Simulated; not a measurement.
# Sb4In8, a composed functional: a self-consistent calculation at fixed positions

Program: an electronic-structure code (development build), plane waves with its own PAW datasets. The cell is a slab in vacuum. It was generated, and needn't be a real material.

## Input

Lengths are in Å, energies in eV and positions fractional. Keys for the starting density, mixing and convergence are left out.

```yaml
crystal:
  lattice:
    - [3.269863, 0.0, 0.0]
    - [-0.103214, 7.561036, 0.0]
    - [0.0, 0.0, 21.037672]
  atoms:
    - { symbol: Sb, position: [0.921225, 0.940152, 0.269572] }
    - { symbol: Sb, position: [0.967351, 0.023041, 0.565345] }
    - { symbol: Sb, position: [0.466489, 0.553002, 0.110575] }
    - { symbol: Sb, position: [0.508702, 0.457798, 0.436842] }
    - { symbol: In, position: [0.906974, 0.620495, 0.03964] }
    - { symbol: In, position: [0.977392, 0.64361, 0.314952] }
    - { symbol: In, position: [0.017436, 0.328303, 0.223246] }
    - { symbol: In, position: [0.962054, 0.327903, 0.511887] }
    - { symbol: In, position: [0.485531, 0.821824, 0.150145] }
    - { symbol: In, position: [0.519728, 0.83826, 0.468634] }
    - { symbol: In, position: [0.496129, 0.095563, 0.070768] }
    - { symbol: In, position: [0.536899, 0.091224, 0.392297] }
kpoints:
  mp_grid: { grid: [6, 3, 1], shift: [0.5, 0.0, 0.0] }
magnetization:
  spin_polarized: false
scf:
  occupations: { method: fermi_dirac }
  lower_state_search: "off"
hamiltonian:
  pseudopotentials: { kind: paw }
  xc: { exchange: r2scan, correlation: pbe }
basis:
  ecutwfc: 500
```

## Result

- Free energy: -70872.2166 eV per cell, -5906.0181 eV per atom (its zero depends on the PAW datasets)
- Energy extrapolated to zero smearing: -70872.1142 eV per cell
- Valence electrons: 164
- k-points at the start of the run: 9
- Spin: not polarised

Electrons near each atom are the smooth valence density's integral over a sphere (radii in Å: Sb 1.40, In 1.40). The spheres may overlap, only waves up to 11 Å⁻¹ are summed, and the values aren't ionic charges.

| Atom | Electrons |
|---|---|
| Sb 1 | 13.21 |
| Sb 2 | 13.14 |
| Sb 3 | 14.09 |
| Sb 4 | 13.38 |
| In 5 | 12.10 |
| In 6 | 11.54 |
| In 7 | 11.31 |
| In 8 | 11.86 |
| In 9 | 11.93 |
| In 10 | 11.56 |
| In 11 | 11.34 |
| In 12 | 11.52 |

Long-wave Fourier components of the smooth valence density, as its integral over the cell times exp(-iG·r), in electrons:

| h k l | d, Å | Re | Im |
|---|---|---|---|
| 0 0 1 | 21.038 | -24.4 | -77.0 |
| 0 0 2 | 10.519 | 29.2 | -18.1 |
| 0 1 0 | 7.561 | 4.22 | 8.06 |
| 0 1 1 | 7.115 | -2.66 | 20.0 |
| 0 1 -1 | 7.115 | -26.0 | 11.6 |
| 0 0 3 | 7.013 | -21.3 | -21.7 |
| 0 1 2 | 6.139 | -1.18 | -9.18 |
| 0 1 -2 | 6.139 | -8.20 | -4.37 |
| 0 0 4 | 5.259 | 8.83 | -18.1 |
| 0 1 3 | 5.142 | 9.76 | 27.3 |
| 0 1 -3 | 5.142 | -4.66 | -12.0 |
| 0 1 4 | 4.318 | 4.73 | -17.7 |
| 0 1 -4 | 4.318 | -8.01 | 4.34 |
| 0 0 5 | 4.207 | -16.4 | -17.1 |

This state isn't known to be the ground state.
